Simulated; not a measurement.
# SnZnSr2Se4, revPBE: a self-consistent calculation at fixed positions

Program: an electronic-structure code (development build), plane waves with its own PAW datasets. The cell is a slab in vacuum. It was generated, and needn't be a real material.

## Input

Lengths are in Å, energies in eV and positions fractional. Keys for the starting density, mixing and convergence are left out.

```yaml
crystal:
  lattice:
    - [6.466941, 0.0, 0.0]
    - [1.275174, 10.088156, 0.0]
    - [0.0, 0.0, 18.6199226]
  atoms:
    - { symbol: Sn, position: [0.224619, 0.646313, 0.54349971] }
    - { symbol: Zn, position: [0.916866, 0.876064, 0.45650029] }
    - { symbol: Sr, position: [0.901855, 0.380771, 0.45833749] }
    - { symbol: Sr, position: [0.218272, 0.142297, 0.54216944] }
    - { symbol: Se, position: [0.390999, 0.433517, 0.49585978] }
    - { symbol: Se, position: [0.842135, 0.676933, 0.53186913] }
    - { symbol: Se, position: [0.71387, 0.103983, 0.50193637] }
    - { symbol: Se, position: [0.309731, 0.842508, 0.4726645] }
kpoints:
  mp_grid: { grid: [3, 2, 1], shift: [0.5, 0.5, 0.0] }
magnetization:
  spin_polarized: false
scf:
  occupations: { method: fermi_dirac }
  lower_state_search: "off"
hamiltonian:
  pseudopotentials: { kind: paw }
  xc: revpbe
efield:
  axis: 3
  dipole_correction: true
  amplitude: -0.213
basis:
  ecutwfc: 420
```

## Result

- Free energy: -38349.6299 eV per cell, -4793.7037 eV per atom (its zero depends on the PAW datasets)
- Energy extrapolated to zero smearing: -38349.5992 eV per cell
- Valence electrons: 110
- k-points at the start of the run: 3
- Spin: not polarised

Electrons near each atom are the smooth valence density's integral over a sphere (radii in Å: Sn 1.40, Zn 1.40, Sr 1.40, Se 1.40). The spheres may overlap, only waves up to 11 Å⁻¹ are summed, and the values aren't ionic charges.

| Atom | Electrons |
|---|---|
| Sn 1 | 12.41 |
| Zn 2 | 11.00 |
| Sr 3 | 7.94 |
| Sr 4 | 7.94 |
| Se 5 | 15.04 |
| Se 6 | 15.05 |
| Se 7 | 14.92 |
| Se 8 | 15.03 |

Long-wave Fourier components of the smooth valence density, as its integral over the cell times exp(-iG·r), in electrons:

| h k l | d, Å | Re | Im |
|---|---|---|---|
| 0 0 1 | 18.620 | -106 | 0.88 |
| 0 1 0 | 10.088 | -0.95 | 16.8 |
| 0 0 2 | 9.310 | 95.7 | -1.40 |
| 0 1 1 | 8.870 | -0.24 | -19.6 |
| 0 1 -1 | 8.870 | 1.91 | -12.2 |
| 0 1 2 | 6.842 | 1.33 | 20.3 |
| 0 1 -2 | 6.842 | -2.43 | 6.45 |
| 1 0 0 | 6.416 | 6.95 | -6.01 |
| 0 0 3 | 6.207 | -80.5 | 1.43 |
| 1 0 1 | 6.066 | -3.72 | 5.13 |
| 1 0 -1 | 6.066 | -8.54 | 5.92 |
| 1 1 0 | 5.750 | 11.3 | 21.9 |
| 1 1 1 | 5.494 | -13.2 | -25.1 |
| 1 1 -1 | 5.494 | -8.96 | -17.8 |

This state isn't known to be the ground state.
